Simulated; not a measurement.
# S8Ti2As2Li2, PBE: a self-consistent calculation at fixed positions

Program: an electronic-structure code (development build), plane waves with its own PAW datasets. The cell is a known structure type with other elements put in, at an estimated volume. It was generated, and needn't be a real material.

## Input

Lengths are in Å, energies in eV and positions fractional. Keys for the starting density, mixing and convergence are left out.

```yaml
crystal:
  lattice:
    - [0.0, 7.15383795, 0.0]
    - [7.15383795, 0.0, 0.0]
    - [3.57691947, 3.57691947, -5.98688795]
  atoms:
    - { symbol: S, position: [0.29176, 0.491, 0.71724], spin: 0.0 }
    - { symbol: S, position: [0.491, 0.991, 0.71724], spin: 0.0 }
    - { symbol: S, position: [0.991, 0.79176, 0.71724], spin: 0.0 }
    - { symbol: S, position: [0.79176, 0.29176, 0.71724], spin: 0.0 }
    - { symbol: S, position: [0.20824, 0.70824, 0.28276], spin: 0.0 }
    - { symbol: S, position: [0.009, 0.20824, 0.28276], spin: 0.0 }
    - { symbol: S, position: [0.509, 0.009, 0.28276], spin: 0.0 }
    - { symbol: S, position: [0.70824, 0.509, 0.28276], spin: 0.0 }
    - { symbol: Ti, position: [0.0, 0.5, 0.0], spin: 1.0 }
    - { symbol: Ti, position: [0.5, 0.0, 0.0], spin: -1.0 }
    - { symbol: As, position: [0.25, 0.75, 0.5], spin: 0.0 }
    - { symbol: As, position: [0.75, 0.25, 0.5], spin: 0.0 }
    - { symbol: Li, position: [0.25, 0.25, 0.5], spin: 0.0 }
    - { symbol: Li, position: [0.75, 0.75, 0.5], spin: 0.0 }
kpoints:
  mp_grid: { grid: [3, 3, 3], shift: [0.0, 0.0, 0.0] }
magnetization:
  spin_polarized: true
scf:
  occupations: { method: fermi_dirac }
hamiltonian:
  pseudopotentials: { kind: paw }
  xc: pbe
basis:
  ecutwfc: 420
```

## Result

- Free energy: -22339.4063 eV per cell, -1595.6719 eV per atom (its zero depends on the PAW datasets)
- Energy extrapolated to zero smearing: -22339.3863 eV per cell
- Valence electrons: 108
- k-points at the start of the run: 8
- Spin: collinear
- Total spin moment of the cell: about 0.0 μB

Electrons near each atom are the smooth valence density's integral over a sphere (radii in Å: S 1.32, Ti 1.40, As 1.40, Li 1.40). The spheres may overlap, only waves up to 11 Å⁻¹ are summed, and the values aren't ionic charges. The spin moments are the program's own, from other spheres that don't overlap.

| Atom | Electrons | Spin moment, μB |
|---|---|---|
| S 1 | 5.72 | -0.02 |
| S 2 | 5.72 | 0.02 |
| S 3 | 5.72 | -0.02 |
| S 4 | 5.72 | 0.02 |
| S 5 | 5.72 | 0.02 |
| S 6 | 5.72 | -0.02 |
| S 7 | 5.72 | 0.02 |
| S 8 | 5.72 | -0.02 |
| Ti 9 | 11.37 | 0.89 |
| Ti 10 | 11.37 | -0.89 |
| As 11 | 15.66 | 0.00 |
| As 12 | 15.66 | 0.00 |
| Li 13 | 2.27 | 0.00 |
| Li 14 | 2.27 | 0.00 |

Long-wave Fourier components of the smooth valence density, as its integral over the cell times exp(-iG·r), in electrons:

| h k l | d, Å | Re | Im |
|---|---|---|---|
| 0 0 1 | 5.987 | -18.6 | 0.00 |
| 1 1 1 | 5.059 | -52.7 | 0.00 |
| 1 -1 0 | 5.059 | -52.7 | 0.00 |
| 1 1 0 | 3.864 | 3.60 | 0.00 |
| 1 1 2 | 3.864 | 3.60 | 0.00 |
| 1 -1 1 | 3.864 | 3.60 | 0.00 |
| 1 -1 -1 | 3.864 | 3.60 | 0.00 |
| 0 2 1 | 3.577 | 34.0 | 0.00 |
| 2 0 1 | 3.577 | 34.0 | 0.00 |
| 1 2 1 | 3.091 | 11.0 | 0.00 |
| 1 2 2 | 3.091 | 11.0 | 0.00 |
| 1 -2 0 | 3.091 | -11.0 | 0.00 |
| 1 -2 -1 | 3.091 | -11.0 | 0.00 |
| 2 1 1 | 3.091 | -11.0 | 0.00 |

This state isn't known to be the ground state.
